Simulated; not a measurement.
# Ba2Cl2H2, a composed functional: a self-consistent calculation at fixed positions

Program: an electronic-structure code (development build), plane waves with its own PAW datasets. The cell is a crystal's, with a point defect. It was generated, and needn't be a real material.

## Input

Lengths are in Å, energies in eV and positions fractional. Keys for the starting density, mixing and convergence are left out.

```yaml
crystal:
  lattice:
    - [4.559719, 0.038285, 0.019296]
    - [0.038285, 4.496545, -0.003256]
    - [0.031527, -0.005319, 7.065271]
  atoms:
    - { symbol: Ba, position: [0.990922, 0.472862, 0.223902] }
    - { symbol: Cl, position: [0.49436, 0.031984, 0.757979] }
    - { symbol: H, position: [0.982152, 0.023125, 0.972503] }
    - { symbol: H, position: [0.496556, 0.528829, 0.000372] }
    - { symbol: Cl, position: [0.991231, 0.493451, 0.672687] }
    - { symbol: Ba, position: [0.500863, 0.01471, 0.363943] }
kpoints:
  mp_grid: { grid: [4, 4, 3], shift: [0.0, 0.5, 0.5] }
magnetization:
  spin_polarized: false
scf:
  occupations: { method: fermi_dirac }
  lower_state_search: "off"
hamiltonian:
  pseudopotentials: { kind: paw }
  xc: { exchange: r2scan, correlation: pbesol }
basis:
  ecutwfc: 500
```

## Result

- Free energy: -14156.1400 eV per cell, -2359.3567 eV per atom (its zero depends on the PAW datasets)
- Energy extrapolated to zero smearing: -14156.1226 eV per cell
- Valence electrons: 36
- k-points at the start of the run: 24
- Spin: not polarised

Electrons near each atom are the smooth valence density's integral over a sphere (radii in Å: Ba 1.40, Cl 1.28, H 0.66). The spheres may overlap, only waves up to 11 Å⁻¹ are summed, and the values aren't ionic charges.

| Atom | Electrons |
|---|---|
| Ba 1 | 7.43 |
| Cl 2 | 6.21 |
| H 3 | 0.51 |
| H 4 | 0.52 |
| Cl 5 | 6.13 |
| Ba 6 | 7.42 |

Long-wave Fourier components of the smooth valence density, as the integral over the cell of the density times exp(-iG·r), in electrons:

| h k l | d, Å | Re | Im |
|---|---|---|---|
| 0 0 1 | 7.065 | -4.40 | -1.38 |
| 1 0 0 | 4.559 | -0.07 | 0.56 |
| 0 1 0 | 4.496 | -0.01 | -2.75 |
| 1 0 1 | 3.846 | 1.72 | -1.67 |
| 1 0 -1 | 3.816 | 1.21 | 1.59 |
| 0 1 -1 | 3.796 | -1.38 | -1.47 |
| 0 1 1 | 3.790 | -1.52 | 2.02 |
| 0 0 2 | 3.533 | -10.0 | -0.47 |
| 1 1 0 | 3.229 | -13.7 | -0.35 |
| 1 -1 0 | 3.175 | -13.5 | -0.51 |
| 1 1 1 | 2.942 | 3.87 | -1.06 |
| 1 1 -1 | 2.931 | 5.37 | 0.51 |
| 1 -1 1 | 2.903 | 5.49 | -0.16 |
| 1 -1 -1 | 2.888 | 3.51 | 1.26 |

This state isn't known to be the ground state.
